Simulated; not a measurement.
# K, a composed functional: a self-consistent calculation at fixed positions

Program: an electronic-structure code (development build), plane waves with its own PAW datasets. The cell matches entry 9011006 of the Crystallography Open Database, at 1.026 times its volume per atom.

## Input

Lengths are in Å, energies in eV and positions fractional. Keys for the starting density, mixing and convergence are left out.

```yaml
crystal:
  lattice:
    - [-2.6401866, 2.6401866, 2.6401866]
    - [2.6401866, -2.6401866, 2.6401866]
    - [2.6401866, 2.6401866, -2.6401866]
  atoms:
    - { symbol: K, position: [0.0, 0.0, 0.0] }
kpoints:
  mp_grid: { grid: [5, 5, 5], shift: [0.0, 0.0, 0.0] }
magnetization:
  spin_polarized: false
scf:
  occupations: { method: fermi_dirac, width: 0.0128 }
  lower_state_search: "off"
hamiltonian:
  pseudopotentials: { kind: paw }
  xc: { exchange: { pbe: 0.3, rpbe: 0.7 }, correlation: lda }
basis:
  ecutwfc: 420
```

## Result

- Free energy: -1561.2593 eV per cell, -1561.2593 eV per atom (its zero depends on the PAW datasets)
- Energy extrapolated to zero smearing: -1561.2578 eV per cell
- Valence electrons: 9
- k-points at the start of the run: 10
- Spin: not polarised

Electrons near each atom are the smooth valence density's integral over a sphere (radii in Å: K 1.40). The spheres may overlap, only waves up to 11 Å⁻¹ are summed, and the values aren't ionic charges.

| Atom | Electrons |
|---|---|
| K 1 | 7.81 |

Long-wave Fourier components of the smooth valence density, as its integral over the cell times exp(-iG·r), in electrons:

| h k l | d, Å | Re | Im |
|---|---|---|---|
| 1 0 -1 | 3.734 | 5.91 | 0.00 |
| 1 -1 0 | 3.734 | 5.91 | 0.00 |
| 0 0 1 | 3.734 | 5.91 | 0.00 |
| 0 1 0 | 3.734 | 5.91 | 0.00 |
| 0 1 -1 | 3.734 | 5.91 | 0.00 |
| 1 0 0 | 3.734 | 5.91 | 0.00 |
| 1 1 -1 | 2.640 | 4.47 | 0.00 |
| 1 -1 1 | 2.640 | 4.47 | 0.00 |
| 1 -1 -1 | 2.640 | 4.47 | 0.00 |
| 2 0 -1 | 2.156 | 3.38 | 0.00 |
| 2 -1 -1 | 2.156 | 3.38 | 0.00 |
| 0 1 1 | 2.156 | 3.38 | 0.00 |
| 0 1 -2 | 2.156 | 3.38 | 0.00 |
| 0 2 -1 | 2.156 | 3.38 | 0.00 |

This state isn't known to be the ground state.
